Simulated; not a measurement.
# ClO8Cu4As2, PBE: a self-consistent calculation at fixed positions

Program: an electronic-structure code (development build), plane waves with its own PAW datasets. The cell is a crystal's, with a point defect. It was generated, and needn't be a real material.

## Input

Lengths are in Å, energies in eV and positions fractional. Keys for the starting density, mixing and convergence are left out.

```yaml
crystal:
  lattice:
    - [6.887817, 0.002887, -0.001548]
    - [0.002766, 6.591584, -0.000745]
    - [-0.097601, -0.000597, 4.951373]
  atoms:
    - { symbol: Cl, position: [0.229557, 0.268714, 0.857343] }
    - { symbol: O, position: [0.199973, 0.515267, 0.274581] }
    - { symbol: O, position: [0.771856, 0.028378, 0.686274] }
    - { symbol: O, position: [0.826319, 0.450218, 0.697761] }
    - { symbol: O, position: [0.175878, 0.963789, 0.330736] }
    - { symbol: Cu, position: [0.991608, 0.003092, 0.009027] }
    - { symbol: Cu, position: [0.009435, 0.466879, 0.011924] }
    - { symbol: O, position: [0.432881, 0.7619, 0.679134] }
    - { symbol: O, position: [0.540193, 0.266339, 0.34207] }
    - { symbol: O, position: [0.078289, 0.713982, 0.790245] }
    - { symbol: O, position: [0.943217, 0.258254, 0.276579] }
    - { symbol: Cu, position: [0.240874, 0.233132, 0.362909] }
    - { symbol: Cu, position: [0.726011, 0.743098, 0.666862] }
    - { symbol: As, position: [0.226001, 0.759909, 0.545014] }
    - { symbol: As, position: [0.752678, 0.248365, 0.484767] }
kpoints:
  mp_grid: { grid: [3, 3, 4], shift: [0.0, 0.0, 0.5] }
magnetization:
  spin_polarized: false
scf:
  occupations: { method: fermi_dirac }
  lower_state_search: "off"
hamiltonian:
  pseudopotentials: { kind: paw }
  xc: pbe
basis:
  ecutwfc: 420
```

## Result

- Free energy: -41820.6785 eV per cell, -2788.0452 eV per atom (its zero depends on the PAW datasets)
- Energy extrapolated to zero smearing: -41820.5029 eV per cell
- Valence electrons: 161
- k-points at the start of the run: 18
- Spin: not polarised

Electrons near each atom are the smooth valence density's integral over a sphere (radii in Å: Cl 1.28, O 0.95, Cu 1.40, As 1.40). The spheres may overlap, only waves up to 11 Å⁻¹ are summed, and the values aren't ionic charges.

| Atom | Electrons |
|---|---|
| Cl 1 | 6.35 |
| O 2 | 5.60 |
| O 3 | 5.71 |
| O 4 | 5.72 |
| O 5 | 5.78 |
| Cu 6 | 18.32 |
| Cu 7 | 19.28 |
| O 8 | 5.88 |
| O 9 | 5.79 |
| O 10 | 5.82 |
| O 11 | 5.82 |
| Cu 12 | 19.01 |
| Cu 13 | 18.50 |
| As 14 | 16.64 |
| As 15 | 16.58 |

Long-wave Fourier components of the smooth valence density, as its integral over the cell times exp(-iG·r), in electrons:

| h k l | d, Å | Re | Im |
|---|---|---|---|
| 1 0 0 | 6.886 | 44.1 | -7.72 |
| 0 1 0 | 6.592 | 0.07 | -11.1 |
| 0 0 1 | 4.951 | -18.6 | 6.53 |
| 1 1 0 | 4.764 | -3.83 | -5.93 |
| 1 -1 0 | 4.760 | 0.96 | 7.31 |
| 1 0 -1 | 4.059 | 62.6 | 2.68 |
| 1 0 1 | 3.983 | 4.93 | -7.29 |
| 0 1 -1 | 3.959 | 38.0 | 0.33 |
| 0 1 1 | 3.958 | -45.2 | -2.08 |
| 1 1 -1 | 3.457 | -9.72 | 6.58 |
| 1 -1 -1 | 3.455 | 10.6 | 9.27 |
| 2 0 0 | 3.443 | -24.2 | -11.4 |
| 1 1 1 | 3.409 | -7.84 | -1.16 |
| 1 -1 1 | 3.408 | 5.04 | 5.15 |

This state isn't known to be the ground state.
